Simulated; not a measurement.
# Zn2LaSb2, a composed functional: a self-consistent calculation at fixed positions

Program: an electronic-structure code (development build), plane waves with its own PAW datasets. The cell is a known structure type with other elements put in, then strained and with its atoms displaced. It was generated, and needn't be a real material.

## Input

Lengths are in Å, energies in eV and positions fractional. Keys for the starting density, mixing and convergence are left out.

```yaml
crystal:
  lattice:
    - [4.492951, 0.047692, -0.04131]
    - [-2.205173, 3.89454, 0.028608]
    - [-0.06943, 0.015434, 7.552104]
  atoms:
    - { symbol: Zn, position: [0.332909, 0.675025, 0.630138] }
    - { symbol: Zn, position: [0.655456, 0.335613, 0.369922] }
    - { symbol: La, position: [0.000391, 0.984225, 0.00882] }
    - { symbol: Sb, position: [0.31924, 0.667017, 0.246969] }
    - { symbol: Sb, position: [0.646638, 0.327618, 0.737463] }
kpoints:
  mp_grid: { grid: [3, 3, 2], shift: [0, 0, 0] }
magnetization:
  spin_polarized: false
scf:
  occupations: { method: fermi_dirac }
hamiltonian:
  pseudopotentials: { kind: paw }
  xc:
    exchange: hjs_pbesol
    correlation: pbesol
    exx: { coeff: 0.164, omega: 0.193 }
basis:
  ecutwfc: 420
```

## Result

The hybrid ran on the mesh above. Its free energy and density were then corrected to a 5×5×3 mesh, by adding the change that a PBEsol run showed between the two meshes.

- Free energy: -25606.9076 eV per cell, -5121.3815 eV per atom (its zero depends on the PAW datasets)
- Valence electrons: 65
- k-points at the start of the run: 10
- Spin: not polarised

Electrons near each atom are the smooth valence density's integral over a sphere (radii in Å: Zn 1.40, La 1.40, Sb 1.40). The spheres may overlap, only waves up to 11 Å⁻¹ are summed, and the values aren't ionic charges.

| Atom | Electrons |
|---|---|
| Zn 1 | 11.14 |
| Zn 2 | 11.13 |
| La 3 | 8.20 |
| Sb 4 | 13.28 |
| Sb 5 | 13.25 |

Long-wave Fourier components of the smooth valence density, as its integral over the cell times exp(-iG·r), in electrons:

| h k l | d, Å | Re | Im |
|---|---|---|---|
| 0 0 1 | 7.551 | -7.07 | -0.54 |
| 1 0 0 | 3.933 | -15.4 | -1.60 |
| 0 1 0 | 3.918 | -13.9 | 0.71 |
| 1 -1 0 | 3.862 | -14.2 | -2.19 |
| 0 0 2 | 3.776 | -16.7 | -2.69 |
| 1 0 -1 | 3.508 | 17.7 | 1.11 |
| 0 1 1 | 3.484 | 17.0 | 1.58 |
| 0 1 -1 | 3.471 | 5.25 | 0.74 |
| 1 0 1 | 3.468 | 6.10 | -2.27 |
| 1 -1 -1 | 3.463 | 5.48 | 0.29 |
| 1 -1 1 | 3.413 | 16.4 | 1.26 |
| 1 0 -2 | 2.743 | 25.1 | 0.97 |
| 0 1 2 | 2.724 | 24.7 | 0.26 |
| 1 -1 -2 | 2.724 | -1.06 | -0.98 |

This state isn't known to be the ground state.
